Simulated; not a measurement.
# Ca4Cd2Si4, a composed functional: a self-consistent calculation at fixed positions

Program: an electronic-structure code (development build), plane waves with its own PAW datasets. The cell is a known structure type with other elements put in, at an estimated volume. It was generated, and needn't be a real material.

## Input

Lengths are in Å, energies in eV and positions fractional. Keys for the starting density, mixing and convergence are left out.

```yaml
crystal:
  lattice:
    - [4.195212, 0.0, 0.0]
    - [2.097606, -8.02162, 0.0]
    - [0.0, 0.0, -6.941447]
  atoms:
    - { symbol: Ca, position: [0.30024, 0.39952, 0.4339] }
    - { symbol: Ca, position: [0.69976, 0.60048, 0.9339] }
    - { symbol: Ca, position: [0.46813, 0.06374, 0.77097] }
    - { symbol: Ca, position: [0.53187, 0.93626, 0.27097] }
    - { symbol: Cd, position: [0.09918, 0.80164, 0.60716] }
    - { symbol: Cd, position: [0.90082, 0.19836, 0.10716] }
    - { symbol: Si, position: [0.06407, 0.87186, 0.98353] }
    - { symbol: Si, position: [0.93593, 0.12814, 0.48353] }
    - { symbol: Si, position: [0.32003, 0.35994, 0.99999] }
    - { symbol: Si, position: [0.67997, 0.64006, 0.49999] }
kpoints:
  mp_grid: { grid: [5, 3, 3], shift: [0.5, 0.5, 0.0] }
magnetization:
  spin_polarized: false
scf:
  occupations: { method: fermi_dirac }
  lower_state_search: "off"
hamiltonian:
  pseudopotentials: { kind: paw }
  xc: { exchange: { pbe: 0.81, rpbe: 0.19 }, correlation: pbe }
basis:
  ecutwfc: 420
```

## Result

- Free energy: -26329.6503 eV per cell, -2632.9650 eV per atom (its zero depends on the PAW datasets)
- Energy extrapolated to zero smearing: -26329.5113 eV per cell
- Valence electrons: 96
- k-points at the start of the run: 16
- Spin: not polarised

Electrons near each atom are the smooth valence density's integral over a sphere (radii in Å: Ca 1.40, Cd 1.40, Si 1.40). The spheres may overlap, only waves up to 11 Å⁻¹ are summed, and the values aren't ionic charges.

| Atom | Electrons |
|---|---|
| Ca 1 | 8.48 |
| Ca 2 | 8.48 |
| Ca 3 | 8.58 |
| Ca 4 | 8.58 |
| Cd 5 | 18.96 |
| Cd 6 | 18.96 |
| Si 7 | 3.22 |
| Si 8 | 3.22 |
| Si 9 | 3.26 |
| Si 10 | 3.26 |

Long-wave Fourier components of the smooth valence density, as its integral over the cell times exp(-iG·r), in electrons:

| h k l | d, Å | Re | Im |
|---|---|---|---|
| 0 1 0 | 8.022 | 14.4 | 0.00 |
| 0 1 1 | 5.249 | -18.5 | -18.2 |
| 0 1 -1 | 5.249 | 18.5 | -18.2 |
| 1 0 0 | 4.059 | 9.77 | 0.00 |
| 1 1 0 | 4.059 | 9.77 | 0.00 |
| 0 2 0 | 4.011 | -12.2 | 0.00 |
| 1 0 1 | 3.504 | 8.48 | 19.9 |
| 1 0 -1 | 3.504 | -8.48 | 19.9 |
| 1 1 1 | 3.504 | -8.48 | -19.9 |
| 1 1 -1 | 3.504 | 8.48 | -19.9 |
| 0 2 1 | 3.473 | 2.33 | -19.7 |
| 0 2 -1 | 3.473 | -2.33 | -19.7 |
| 0 0 2 | 3.471 | 9.10 | -15.5 |
| 1 2 0 | 3.301 | -5.00 | 0.00 |

This state isn't known to be the ground state.
